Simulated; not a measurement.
# Cu2I2Br, a composed functional: a self-consistent calculation at fixed positions

Program: an electronic-structure code (development build), plane waves with its own PAW datasets. The cell is a crystal's, with a point defect. It was generated, and needn't be a real material.

## Input

Lengths are in Å, energies in eV and positions fractional. Keys for the starting density, mixing and convergence are left out.

```yaml
crystal:
  lattice:
    - [-3.25349, -0.004049, 3.254141]
    - [3.269293, -0.020027, 3.269944]
    - [-0.015978, 6.544776, -0.024076]
  atoms:
    - { symbol: Cu, position: [0.013612, 0.980657, 0.03398] }
    - { symbol: Cu, position: [0.44987, 0.4938, 0.510257] }
    - { symbol: I, position: [0.023984, 0.534903, 0.230694] }
    - { symbol: I, position: [0.502504, 0.996599, 0.701151] }
    - { symbol: Br, position: [0.002606, 0.51594, 0.782481] }
kpoints:
  mp_grid: { grid: [4, 4, 3], shift: [0.0, 0.5, 0.5] }
magnetization:
  spin_polarized: false
scf:
  occupations: { method: fermi_dirac }
  lower_state_search: "off"
hamiltonian:
  pseudopotentials: { kind: paw }
  xc: { exchange: { b88: 0.21, rpbe: 0.79 }, correlation: pbesol }
basis:
  ecutwfc: 420
```

## Result

- Free energy: -31138.6361 eV per cell, -6227.7272 eV per atom (its zero depends on the PAW datasets)
- Energy extrapolated to zero smearing: -31138.5619 eV per cell
- Valence electrons: 79
- k-points at the start of the run: 24
- Spin: not polarised

Electrons near each atom are the smooth valence density's integral over a sphere (radii in Å: Cu 1.40, I 1.40, Br 1.40). The spheres may overlap, only waves up to 11 Å⁻¹ are summed, and the values aren't ionic charges.

| Atom | Electrons |
|---|---|
| Cu 1 | 18.23 |
| Cu 2 | 18.27 |
| I 3 | 15.15 |
| I 4 | 15.15 |
| Br 5 | 6.12 |

Long-wave Fourier components of the smooth valence density, as its integral over the cell times exp(-iG·r), in electrons:

| h k l | d, Å | Re | Im |
|---|---|---|---|
| 0 0 1 | 6.545 | -1.96 | 2.55 |
| 0 1 0 | 4.624 | -4.58 | 5.07 |
| 1 0 0 | 4.602 | 5.39 | -8.50 |
| 0 1 -1 | 3.792 | 22.9 | -12.0 |
| 1 0 -1 | 3.767 | 38.2 | 26.8 |
| 1 0 1 | 3.761 | 34.4 | -20.2 |
| 0 1 1 | 3.761 | 27.7 | 17.5 |
| 0 0 2 | 3.272 | 6.24 | -15.8 |
| 1 1 0 | 3.262 | 5.03 | 10.0 |
| 1 -1 0 | 3.261 | 4.36 | 0.38 |
| 1 1 -1 | 2.928 | -1.15 | 1.20 |
| 1 -1 1 | 2.925 | -0.48 | -11.5 |
| 1 -1 -1 | 2.913 | 2.87 | -2.67 |
| 1 1 1 | 2.911 | 4.99 | -9.05 |

This state isn't known to be the ground state.
